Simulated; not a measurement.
# Bi4S3, HSE06: a self-consistent calculation at fixed positions

Program: an electronic-structure code (development build), plane waves with its own PAW datasets. The cell is strained, with displaced atoms. It was generated, and needn't be a real material.

## Input

Lengths are in Å, energies in eV and positions fractional. Keys for the starting density, mixing and convergence are left out.

```yaml
crystal:
  lattice:
    - [1.970005, 3.392081, -0.119199]
    - [-2.036195, 3.430296, -0.020338]
    - [-0.28913, -2.527717, 12.965706]
  atoms:
    - { symbol: Bi, position: [0.051514, 0.216781, 0.426649] }
    - { symbol: Bi, position: [0.930759, 0.79354, 0.608025] }
    - { symbol: Bi, position: [0.154242, 0.296941, 0.848139] }
    - { symbol: Bi, position: [0.805533, 0.598034, 0.126032] }
    - { symbol: S, position: [0.997029, 0.041799, 0.012179] }
    - { symbol: S, position: [0.391722, 0.394015, 0.27667] }
    - { symbol: S, position: [0.567386, 0.630931, 0.726136] }
kpoints:
  mp_grid: { grid: [3, 3, 1], shift: [0, 0, 0] }
magnetization:
  spin_polarized: false
scf:
  occupations: { method: fermi_dirac }
hamiltonian:
  pseudopotentials: { kind: paw }
  xc: hse06
basis:
  ecutwfc: 420
```

## Result

The hybrid ran on the mesh above. Its free energy and density were then corrected to a 5×5×2 mesh, by adding the change that a PBE run showed between the two meshes.

- Free energy: -52306.7521 eV per cell, -7472.3932 eV per atom (its zero depends on the PAW datasets)
- Valence electrons: 78
- k-points at the start of the run: 5
- Spin: not polarised

Electrons near each atom are the smooth valence density's integral over a sphere (radii in Å: Bi 1.40, S 1.32). The spheres may overlap, only waves up to 11 Å⁻¹ are summed, and the values aren't ionic charges.

| Atom | Electrons |
|---|---|
| Bi 1 | 12.70 |
| Bi 2 | 12.88 |
| Bi 3 | 12.79 |
| Bi 4 | 12.81 |
| S 5 | 5.42 |
| S 6 | 5.26 |
| S 7 | 5.52 |

Long-wave Fourier components of the smooth valence density, as its integral over the cell times exp(-iG·r), in electrons:

| h k l | d, Å | Re | Im |
|---|---|---|---|
| 0 0 1 | 12.899 | -1.79 | 3.67 |
| 0 0 2 | 6.450 | 1.44 | -3.59 |
| 0 0 3 | 4.300 | -7.43 | -6.21 |
| 0 1 0 | 3.476 | -7.18 | -4.04 |
| 0 1 -1 | 3.415 | -3.40 | -4.87 |
| 1 1 -1 | 3.408 | -0.19 | -2.80 |
| 1 0 -1 | 3.405 | -9.87 | -1.26 |
| 1 0 0 | 3.389 | 22.2 | 1.26 |
| 1 1 0 | 3.334 | -13.2 | -8.21 |
| 0 1 1 | 3.300 | -8.83 | 2.69 |
| 1 1 -2 | 3.257 | -7.42 | -2.68 |
| 0 0 4 | 3.225 | -17.4 | -1.57 |
| 1 0 -2 | 3.204 | -8.62 | 1.90 |
| 1 0 1 | 3.163 | 0.10 | 3.84 |

This state isn't known to be the ground state.
